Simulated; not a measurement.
# Rh3Ce, r2SCANh: a self-consistent calculation at fixed positions

Program: an electronic-structure code (development build), plane waves with its own PAW datasets. The cell is a known structure type with other elements put in, at an estimated volume. It was generated, and needn't be a real material.

## Input

Lengths are in Å, energies in eV and positions fractional. Keys for the starting density, mixing and convergence are left out.

```yaml
crystal:
  lattice:
    - [4.501197, 0.0, 0.0]
    - [0.0, 4.501197, 0.0]
    - [0.0, 0.0, 4.501197]
  atoms:
    - { symbol: Rh, position: [0.0, 0.5, 0.5] }
    - { symbol: Rh, position: [0.5, 0.0, 0.5] }
    - { symbol: Rh, position: [0.5, 0.5, 0.0] }
    - { symbol: Ce, position: [0.0, 0.0, 0.0] }
kpoints:
  mp_grid: { grid: [2, 2, 2], shift: [0, 0, 0] }
magnetization:
  spin_polarized: false
scf:
  occupations: { method: fermi_dirac }
hamiltonian:
  pseudopotentials: { kind: paw }
  xc: r2scanh
basis:
  ecutwfc: 500
```

## Result

The hybrid ran on the mesh above. Its free energy and density were then corrected to a 4×4×4 mesh, by adding the change that an r2SCAN run showed between the two meshes.

- Free energy: -25832.4107 eV per cell, -6458.1027 eV per atom (its zero depends on the PAW datasets)
- Valence electrons: 63
- k-points at the start of the run: 4
- Spin: not polarised

Electrons near each atom are the smooth valence density's integral over a sphere (radii in Å: Rh 1.40, Ce 1.40). The spheres may overlap, only waves up to 11 Å⁻¹ are summed, and the values aren't ionic charges.

| Atom | Electrons |
|---|---|
| Rh 1 | 15.88 |
| Rh 2 | 15.88 |
| Rh 3 | 15.88 |
| Ce 4 | 9.12 |

Long-wave Fourier components of the smooth valence density, as its integral over the cell times exp(-iG·r), in electrons:

| h k l | d, Å | Re | Im |
|---|---|---|---|
| 0 0 1 | 4.501 | -6.32 | 0.00 |
| 0 1 0 | 4.501 | -6.32 | 0.00 |
| 1 0 0 | 4.501 | -6.32 | 0.00 |
| 0 1 1 | 3.183 | -6.37 | 0.00 |
| 0 1 -1 | 3.183 | -6.37 | 0.00 |
| 1 0 1 | 3.183 | -6.37 | 0.00 |
| 1 0 -1 | 3.183 | -6.37 | 0.00 |
| 1 1 0 | 3.183 | -6.37 | 0.00 |
| 1 -1 0 | 3.183 | -6.37 | 0.00 |
| 1 1 1 | 2.599 | 31.3 | 0.00 |
| 1 1 -1 | 2.599 | 31.3 | 0.00 |
| 1 -1 1 | 2.599 | 31.3 | 0.00 |
| 1 -1 -1 | 2.599 | 31.3 | 0.00 |
| 0 0 2 | 2.251 | 25.9 | 0.00 |

This state isn't known to be the ground state.
